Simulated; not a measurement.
# Dy2Ge6, r2SCAN: a self-consistent calculation at fixed positions

Program: an electronic-structure code (development build), plane waves with its own PAW datasets. The cell is a slab in vacuum. It was generated, and needn't be a real material.

## Input

Lengths are in Å, energies in eV and positions fractional. Keys for the starting density, mixing and convergence are left out.

```yaml
crystal:
  lattice:
    - [3.917474, 0.0, 0.0]
    - [2.168465, 10.73106, 0.0]
    - [0.0, 0.0, 19.81926468]
  atoms:
    - { symbol: Dy, position: [0.411456, 0.183018, 0.43014074] }
    - { symbol: Dy, position: [0.598184, 0.804928, 0.47023722] }
    - { symbol: Ge, position: [0.130096, 0.816276, 0.57112435] }
    - { symbol: Ge, position: [0.000739, 0.017271, 0.50507526] }
    - { symbol: Ge, position: [0.803663, 0.35732, 0.4695559] }
    - { symbol: Ge, position: [0.215361, 0.622857, 0.42887565] }
    - { symbol: Ge, position: [0.750893, 0.543053, 0.51600166] }
    - { symbol: Ge, position: [0.391031, 0.285804, 0.55897754] }
kpoints:
  mp_grid: { grid: [5, 2, 1], shift: [0.5, 0.0, 0.0] }
magnetization:
  spin_polarized: false
scf:
  occupations: { method: fermi_dirac, width: 0.078 }
hamiltonian:
  pseudopotentials: { kind: paw }
  xc: r2scan
efield:
  axis: 3
  dipole_correction: true
basis:
  ecutwfc: 500
```

## Result

- Free energy: -47040.0479 eV per cell, -5880.0060 eV per atom (its zero depends on the PAW datasets)
- Energy extrapolated to zero smearing: -47039.8162 eV per cell
- Valence electrons: 124
- k-points at the start of the run: 6
- Spin: not polarised

Electrons near each atom are the smooth valence density's integral over a sphere (radii in Å: Dy 1.40, Ge 1.40). The spheres may overlap, only waves up to 11 Å⁻¹ are summed, and the values aren't ionic charges.

| Atom | Electrons |
|---|---|
| Dy 1 | 17.88 |
| Dy 2 | 17.92 |
| Ge 3 | 12.74 |
| Ge 4 | 12.85 |
| Ge 5 | 13.19 |
| Ge 6 | 12.73 |
| Ge 7 | 12.95 |
| Ge 8 | 12.61 |

Long-wave Fourier components of the smooth valence density, as its integral over the cell times exp(-iG·r), in electrons:

| h k l | d, Å | Re | Im |
|---|---|---|---|
| 0 0 1 | 19.819 | -116 | -7.72 |
| 0 1 0 | 10.731 | -1.12 | 0.84 |
| 0 0 2 | 9.910 | 95.5 | 13.8 |
| 0 1 1 | 9.437 | -1.64 | 0.75 |
| 0 1 -1 | 9.437 | 3.82 | -2.80 |
| 0 1 2 | 7.280 | 3.46 | -1.35 |
| 0 1 -2 | 7.280 | -5.48 | 4.53 |
| 0 0 3 | 6.606 | -66.8 | -17.2 |
| 0 1 3 | 5.626 | -3.72 | 0.65 |
| 0 1 -3 | 5.626 | 5.42 | -5.59 |
| 0 2 0 | 5.365 | -23.2 | 3.30 |
| 0 2 1 | 5.179 | 9.01 | -2.66 |
| 0 2 -1 | 5.179 | 31.5 | -5.35 |
| 0 0 4 | 4.955 | 36.7 | 17.7 |

This state isn't known to be the ground state.
